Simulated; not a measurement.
# S8Cu2Cs2Sm4, PBE: a self-consistent calculation at fixed positions

Program: an electronic-structure code (development build), plane waves with its own PAW datasets. The cell is a known structure type with other elements put in, then strained and with its atoms displaced. It was generated, and needn't be a real material.

## Input

Lengths are in Å, energies in eV and positions fractional. Keys for the starting density, mixing and convergence are left out.

```yaml
crystal:
  lattice:
    - [4.026984, -0.01004, -0.012026]
    - [2.030662, -6.893424, -0.004425]
    - [0.041268, 0.003187, -13.819809]
  atoms:
    - { symbol: S, position: [0.227263, 0.471048, 0.37646] }
    - { symbol: S, position: [0.714188, 0.507037, 0.899501] }
    - { symbol: S, position: [0.723355, 0.501598, 0.613799] }
    - { symbol: S, position: [0.325148, 0.486641, 0.1119] }
    - { symbol: S, position: [0.378995, 0.156501, 0.753502] }
    - { symbol: S, position: [0.589722, 0.865508, 0.236755] }
    - { symbol: Cu, position: [0.806687, 0.333758, 0.748889] }
    - { symbol: Cu, position: [0.090576, 0.709379, 0.237289] }
    - { symbol: Cs, position: [0.053971, 0.797199, 0.750739] }
    - { symbol: Cs, position: [0.871079, 0.213702, 0.242681] }
    - { symbol: S, position: [0.982525, 0.024855, 0.996554] }
    - { symbol: S, position: [0.03859, 0.989928, 0.484562] }
    - { symbol: Sm, position: [0.344564, 0.286126, 0.960083] }
    - { symbol: Sm, position: [0.594615, 0.737902, 0.424841] }
    - { symbol: Sm, position: [0.621431, 0.741263, 0.057181] }
    - { symbol: Sm, position: [0.36271, 0.266631, 0.537885] }
kpoints:
  mp_grid: { grid: [5, 3, 2], shift: [0.0, 0.0, 0.5] }
magnetization:
  spin_polarized: false
scf:
  occupations: { method: fermi_dirac }
  lower_state_search: "off"
hamiltonian:
  pseudopotentials: { kind: paw }
  xc: pbe
basis:
  ecutwfc: 420
```

## Result

- Free energy: -64792.0677 eV per cell, -4049.5042 eV per atom (its zero depends on the PAW datasets)
- Energy extrapolated to zero smearing: -64790.4991 eV per cell
- Valence electrons: 168
- k-points at the start of the run: 15
- Spin: not polarised

Electrons near each atom are the smooth valence density's integral over a sphere (radii in Å: S 1.32, Cu 1.40, Cs 1.40, Sm 1.40). The spheres may overlap, only waves up to 11 Å⁻¹ are summed, and the values aren't ionic charges.

| Atom | Electrons |
|---|---|
| S 1 | 5.43 |
| S 2 | 5.47 |
| S 3 | 5.43 |
| S 4 | 5.53 |
| S 5 | 5.35 |
| S 6 | 5.70 |
| Cu 7 | 18.71 |
| Cu 8 | 18.88 |
| Cs 9 | 6.74 |
| Cs 10 | 6.75 |
| S 11 | 5.36 |
| S 12 | 5.40 |
| Sm 13 | 13.82 |
| Sm 14 | 13.71 |
| Sm 15 | 13.78 |
| Sm 16 | 13.68 |

Long-wave Fourier components of the smooth valence density, as its integral over the cell times exp(-iG·r), in electrons:

| h k l | d, Å | Re | Im |
|---|---|---|---|
| 0 0 1 | 13.820 | 3.68 | -5.87 |
| 0 0 2 | 6.910 | -3.65 | -0.80 |
| 0 1 0 | 6.888 | -20.2 | 0.02 |
| 0 1 -1 | 6.166 | -45.1 | 6.50 |
| 0 1 1 | 6.164 | 41.6 | -3.12 |
| 0 1 -2 | 4.880 | 4.51 | -6.87 |
| 0 1 2 | 4.877 | 6.91 | -5.81 |
| 0 0 3 | 4.606 | -0.37 | -7.05 |
| 1 1 0 | 3.870 | -3.27 | 0.92 |
| 1 0 0 | 3.860 | -3.96 | 3.73 |
| 0 1 -3 | 3.830 | -9.49 | -2.69 |
| 0 1 3 | 3.828 | 4.32 | 0.16 |
| 1 1 1 | 3.732 | 18.6 | 7.90 |
| 1 0 1 | 3.723 | -13.5 | -1.27 |

This state isn't known to be the ground state.
